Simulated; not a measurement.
# Si2Pt2, PBE: a self-consistent calculation at fixed positions

Program: an electronic-structure code (development build), plane waves with its own PAW datasets. The cell is a crystal's, with a point defect. It was generated, and needn't be a real material.

## Input

Lengths are in Å, energies in eV and positions fractional. Keys for the starting density, mixing and convergence are left out.

```yaml
crystal:
  lattice:
    - [-0.003838, 4.262037, 0.006341]
    - [4.249168, -0.003838, 0.005256]
    - [2.116511, 2.121676, -4.993949]
  atoms:
    - { symbol: Si, position: [0.380791, 0.381861, 0.244672] }
    - { symbol: Si, position: [0.615606, 0.607646, 0.754157] }
    - { symbol: Pt, position: [0.757289, 0.257601, 0.511806] }
    - { symbol: Pt, position: [0.252054, 0.757148, 0.495385] }
kpoints:
  mp_grid: { grid: [5, 5, 4], shift: [0.0, 0.5, 0.5] }
magnetization:
  spin_polarized: false
scf:
  occupations: { method: fermi_dirac }
  lower_state_search: "off"
hamiltonian:
  pseudopotentials: { kind: paw }
  xc: pbe
basis:
  ecutwfc: 420
```

## Result

- Free energy: -26318.9075 eV per cell, -6579.7269 eV per atom (its zero depends on the PAW datasets)
- Energy extrapolated to zero smearing: -26318.8628 eV per cell
- Valence electrons: 44
- k-points at the start of the run: 50
- Spin: not polarised

Electrons near each atom are the smooth valence density's integral over a sphere (radii in Å: Si 1.40, Pt 1.40). The spheres may overlap, only waves up to 11 Å⁻¹ are summed, and the values aren't ionic charges.

| Atom | Electrons |
|---|---|
| Si 1 | 3.47 |
| Si 2 | 3.56 |
| Pt 3 | 17.03 |
| Pt 4 | 17.02 |

Long-wave Fourier components of the smooth valence density, as its integral over the cell times exp(-iG·r), in electrons:

| h k l | d, Å | Re | Im |
|---|---|---|---|
| 0 0 1 | 5.000 | -29.4 | 0.67 |
| 1 0 0 | 3.925 | -2.24 | -0.04 |
| 1 0 1 | 3.917 | -4.29 | 0.06 |
| 0 1 0 | 3.914 | -2.76 | -0.08 |
| 0 1 1 | 3.907 | -0.98 | -0.18 |
| 1 -1 0 | 3.012 | -19.6 | -0.43 |
| 1 1 1 | 3.006 | -19.5 | 2.27 |
| 1 0 -1 | 2.629 | 1.54 | 0.01 |
| 0 1 -1 | 2.626 | -0.10 | 0.06 |
| 1 0 2 | 2.622 | 3.15 | -0.15 |
| 0 1 2 | 2.619 | -1.05 | 0.23 |
| 1 1 0 | 2.581 | 18.6 | -1.42 |
| 1 -1 -1 | 2.580 | 18.4 | 0.74 |
| 1 -1 1 | 2.579 | 18.5 | -0.09 |

This state isn't known to be the ground state.
